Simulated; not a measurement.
# ISr2N, PBE: a self-consistent calculation at fixed positions

Program: an electronic-structure code (development build), plane waves with its own PAW datasets. The cell matches entry 2215222 of the Crystallography Open Database, at 1.001 times its volume per atom.

## Input

Lengths are in Å, energies in eV and positions fractional. Keys for the starting density, mixing and convergence are left out.

```yaml
crystal:
  lattice:
    - [4.00669, 0.0, 0.0]
    - [-2.003345, 3.4699, 0.0]
    - [0.0, -2.313263, 7.688435]
  atoms:
    - { symbol: I, position: [0.0, 0.0, 0.0] }
    - { symbol: Sr, position: [0.22397, 0.44794, 0.67191] }
    - { symbol: Sr, position: [0.77603, 0.55206, 0.32809] }
    - { symbol: "N", position: [0.5, 0.0, 0.5] }
kpoints:
  mp_grid: { grid: [5, 5, 3], shift: [0.0, 0.5, 0.0] }
magnetization:
  spin_polarized: false
scf:
  occupations: { method: fermi_dirac }
  lower_state_search: "off"
hamiltonian:
  pseudopotentials: { kind: paw }
  xc: pbe
basis:
  ecutwfc: 420
```

## Result

- Free energy: -14989.6964 eV per cell, -3747.4241 eV per atom (its zero depends on the PAW datasets)
- Energy extrapolated to zero smearing: -14989.6964 eV per cell
- Valence electrons: 42
- k-points at the start of the run: 24
- Spin: not polarised

Electrons near each atom are the smooth valence density's integral over a sphere (radii in Å: I 1.40, Sr 1.40, N 1.02). The spheres may overlap, only waves up to 11 Å⁻¹ are summed, and the values aren't ionic charges.

| Atom | Electrons |
|---|---|
| I 1 | 15.19 |
| Sr 2 | 8.11 |
| Sr 3 | 8.11 |
| N 4 | 4.64 |

Long-wave Fourier components of the smooth valence density, as its integral over the cell times exp(-iG·r), in electrons:

| h k l | d, Å | Re | Im |
|---|---|---|---|
| 0 0 1 | 7.688 | 2.49 | 0.00 |
| 0 0 2 | 3.844 | 9.89 | 0.00 |
| 1 0 0 | 3.431 | 9.02 | 0.00 |
| 1 -1 0 | 3.431 | 9.02 | 0.00 |
| 0 1 -1 | 3.431 | 9.02 | 0.00 |
| 1 0 -1 | 3.323 | 5.02 | 0.00 |
| 1 -1 1 | 3.323 | 5.02 | 0.00 |
| 0 1 0 | 3.323 | 5.02 | 0.00 |
| 1 0 1 | 2.973 | 20.9 | 0.00 |
| 1 -1 -1 | 2.973 | 20.9 | 0.00 |
| 0 1 -2 | 2.973 | 20.9 | 0.00 |
| 0 1 1 | 2.773 | 12.3 | 0.00 |
| 1 0 -2 | 2.773 | 12.3 | 0.00 |
| 1 -1 2 | 2.773 | 12.3 | 0.00 |

This state isn't known to be the ground state.
